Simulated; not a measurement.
# CuSe3K, HSE06: a self-consistent calculation at fixed positions

Program: an electronic-structure code (development build), plane waves with its own PAW datasets. The cell is a known structure type with other elements put in, at an estimated volume. It was generated, and needn't be a real material.

## Input

Lengths are in Å, energies in eV and positions fractional. Keys for the starting density, mixing and convergence are left out.

```yaml
crystal:
  lattice:
    - [4.824559, 0.0, 0.0]
    - [0.0, 4.824559, 0.0]
    - [0.0, 0.0, 4.824559]
  atoms:
    - { symbol: Cu, position: [0.5, 0.5, 0.5], spin: 1.0 }
    - { symbol: Se, position: [0.5, 0.5, 0.0] }
    - { symbol: Se, position: [0.0, 0.5, 0.5] }
    - { symbol: Se, position: [0.5, 0.0, 0.5] }
    - { symbol: K, position: [0.0, 0.0, 0.0] }
kpoints:
  mp_grid: { grid: [2, 2, 2], shift: [0, 0, 0] }
magnetization:
  spin_polarized: true
scf:
  occupations: { method: fermi_dirac }
hamiltonian:
  pseudopotentials: { kind: paw }
  xc: hse06
basis:
  ecutwfc: 420
```

## Result

The hybrid ran on the mesh above. Its free energy and density were then corrected to a 4×4×4 mesh, by adding the change that a PBE run showed between the two meshes.

- Free energy: -24574.6350 eV per cell, -4914.9270 eV per atom (its zero depends on the PAW datasets)
- Valence electrons: 76
- k-points at the start of the run: 4
- Spin: collinear
- Total spin moment of the cell: about -0.4 μB

Electrons near each atom are the smooth valence density's integral over a sphere (radii in Å: Cu 1.40, Se 1.40, K 1.40). The spheres may overlap, only waves up to 11 Å⁻¹ are summed, and the values aren't ionic charges. The spin moments are the program's own, from other spheres that don't overlap.

| Atom | Electrons | Spin moment, μB |
|---|---|---|
| Cu 1 | 18.90 | 0.01 |
| Se 2 | 14.85 | -0.08 |
| Se 3 | 14.85 | -0.08 |
| Se 4 | 14.85 | -0.08 |
| K 5 | 7.80 | 0.00 |

Long-wave Fourier components of the smooth valence density, as its integral over the cell times exp(-iG·r), in electrons:

| h k l | d, Å | Re | Im |
|---|---|---|---|
| 0 0 1 | 4.825 | -23.5 | 0.00 |
| 0 1 0 | 4.825 | -23.5 | 0.00 |
| 1 0 0 | 4.825 | -23.5 | 0.00 |
| 0 1 1 | 3.412 | 9.14 | 0.00 |
| 0 1 -1 | 3.412 | 9.14 | 0.00 |
| 1 0 1 | 3.412 | 9.14 | 0.00 |
| 1 0 -1 | 3.412 | 9.14 | 0.00 |
| 1 1 0 | 3.412 | 9.14 | 0.00 |
| 1 -1 0 | 3.412 | 9.14 | 0.00 |
| 1 1 1 | 2.785 | 21.5 | 0.00 |
| 1 1 -1 | 2.785 | 21.5 | 0.00 |
| 1 -1 1 | 2.785 | 21.5 | 0.00 |
| 1 -1 -1 | 2.785 | 21.5 | 0.00 |
| 0 0 2 | 2.412 | 44.6 | 0.00 |

This state isn't known to be the ground state.
